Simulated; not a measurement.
# BrFe5, PBE: a self-consistent calculation at fixed positions

Program: an electronic-structure code (development build), plane waves with its own PAW datasets. The cell is a known structure type with other elements put in, at an estimated volume. It was generated, and needn't be a real material.

## Input

Lengths are in Å, energies in eV and positions fractional. Keys for the starting density, mixing and convergence are left out.

```yaml
crystal:
  lattice:
    - [2.509854, 4.347193, 0.0]
    - [-2.509854, 4.347193, 0.0]
    - [0.0, 0.0, 4.232144]
  atoms:
    - { symbol: Br, position: [0.0, 0.0, 0.0] }
    - { symbol: Fe, position: [0.3333, 0.3334, 0.0] }
    - { symbol: Fe, position: [0.6666, 0.6667, 0.0] }
    - { symbol: Fe, position: [0.5, 0.5, 0.5] }
    - { symbol: Fe, position: [0.5, 0.0, 0.5] }
    - { symbol: Fe, position: [0.0, 0.5, 0.5] }
kpoints:
  mp_grid: { grid: [4, 4, 4], shift: [0.0, 0.0, 0.0] }
magnetization:
  spin_polarized: false
scf:
  occupations: { method: gaussian, width: 0.0196 }
  lower_state_search: "off"
hamiltonian:
  pseudopotentials: { kind: paw }
  xc: pbe
basis:
  ecutwfc: 420
```

## Result

- Free energy: -25178.1645 eV per cell, -4196.3607 eV per atom (its zero depends on the PAW datasets)
- Energy extrapolated to zero smearing: -25178.1599 eV per cell
- Valence electrons: 87
- k-points at the start of the run: 21
- Spin: not polarised

Electrons near each atom are the smooth valence density's integral over a sphere (radii in Å: Br 1.40, Fe 1.40). The spheres may overlap, only waves up to 11 Å⁻¹ are summed, and the values aren't ionic charges.

| Atom | Electrons |
|---|---|
| Br 1 | 5.92 |
| Fe 2 | 15.53 |
| Fe 3 | 15.53 |
| Fe 4 | 15.66 |
| Fe 5 | 15.66 |
| Fe 6 | 15.66 |

Long-wave Fourier components of the smooth valence density, as its integral over the cell times exp(-iG·r), in electrons:

| h k l | d, Å | Re | Im |
|---|---|---|---|
| 0 1 0 | 4.347 | -22.4 | 0.00 |
| 1 0 0 | 4.347 | -22.4 | 0.00 |
| 1 1 0 | 4.347 | -22.4 | 0.00 |
| 0 0 1 | 4.232 | -8.98 | 0.00 |
| 0 1 1 | 3.032 | 2.83 | 0.00 |
| 0 1 -1 | 3.032 | 2.83 | 0.00 |
| 1 0 1 | 3.032 | 2.83 | 0.00 |
| 1 0 -1 | 3.032 | 2.83 | 0.00 |
| 1 1 1 | 3.032 | 2.84 | 0.00 |
| 1 1 -1 | 3.032 | 2.84 | 0.00 |
| 1 -1 0 | 2.510 | 12.2 | 0.01 |
| 1 2 0 | 2.510 | 12.2 | -0.01 |
| 2 1 0 | 2.510 | 12.2 | 0.01 |
| 0 2 0 | 2.174 | 19.3 | 0.01 |

This state isn't known to be the ground state.
